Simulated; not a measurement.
# Mn2Gd2Li2, r2SCAN +U: a self-consistent calculation at fixed positions

Program: an electronic-structure code (development build), plane waves with its own PAW datasets. The cell is a known structure type with other elements put in, at an estimated volume. It was generated, and needn't be a real material.

## Input

Lengths are in Å, energies in eV and positions fractional. Keys for the starting density, mixing and convergence are left out.

```yaml
crystal:
  lattice:
    - [4.53023221, 0.0, 0.0]
    - [0.0, 4.53023221, 0.0]
    - [0.0, 0.0, 6.56633988]
  atoms:
    - { symbol: Mn, position: [0.0, 0.0, 0.0] }
    - { symbol: Mn, position: [0.5, 0.5, 0.0] }
    - { symbol: Gd, position: [0.0, 0.5, 0.758] }
    - { symbol: Gd, position: [0.5, 0.0, 0.242] }
    - { symbol: Li, position: [0.0, 0.0, 0.5] }
    - { symbol: Li, position: [0.5, 0.5, 0.5] }
kpoints:
  mp_grid: { grid: [4, 4, 3], shift: [0.5, 0.5, 0.5] }
magnetization:
  spin_polarized: true
scf:
  occupations: { method: fermi_dirac }
hamiltonian:
  pseudopotentials: { kind: paw }
  xc: r2scan
  hubbard:
    projectors: all-electron-ortho-atomic
    sites:
      - { species: Gd, l: f, u: 3.51, j: 0.63 }
      - { species: Mn, l: d, u: 3.15, j: 0.8 }
basis:
  ecutwfc: 500
```

## Result

- Free energy: -26903.9435 eV per cell, -4483.9906 eV per atom (its zero depends on the PAW datasets)
- Energy extrapolated to zero smearing: -26903.8988 eV per cell
- Valence electrons: 72
- k-points at the start of the run: 6
- Spin: collinear
- Total spin moment of the cell: about 8.3 μB

Electrons near each atom are the smooth valence density's integral over a sphere (radii in Å: Mn 1.40, Gd 1.40, Li 1.40). The spheres may overlap, only waves up to 11 Å⁻¹ are summed, and the values aren't ionic charges. The spin moments are the program's own, from other spheres that don't overlap.

| Atom | Electrons | Spin moment, μB |
|---|---|---|
| Mn 1 | 14.16 | -4.07 |
| Mn 2 | 14.16 | -4.07 |
| Gd 3 | 15.93 | 7.39 |
| Gd 4 | 15.93 | 7.39 |
| Li 5 | 2.76 | 0.20 |
| Li 6 | 2.76 | 0.20 |

Long-wave Fourier components of the smooth valence density, as its integral over the cell times exp(-iG·r), in electrons:

| h k l | d, Å | Re | Im |
|---|---|---|---|
| 0 0 1 | 6.566 | 23.9 | 0.00 |
| 0 1 1 | 3.729 | 0.00 | -24.2 |
| 0 1 -1 | 3.729 | 0.00 | 24.2 |
| 1 0 1 | 3.729 | 0.00 | 24.2 |
| 1 0 -1 | 3.729 | 0.00 | -24.2 |
| 0 0 2 | 3.283 | 3.26 | 0.00 |
| 1 1 0 | 3.203 | 3.21 | 0.00 |
| 1 -1 0 | 3.203 | 3.21 | 0.00 |
| 1 1 1 | 2.879 | 15.5 | 0.00 |
| 1 1 -1 | 2.879 | 15.5 | 0.00 |
| 1 -1 1 | 2.879 | 15.5 | 0.00 |
| 1 -1 -1 | 2.879 | 15.5 | 0.00 |
| 0 1 2 | 2.658 | 0.00 | -1.93 |
| 0 1 -2 | 2.658 | 0.00 | 1.93 |

This state isn't known to be the ground state.
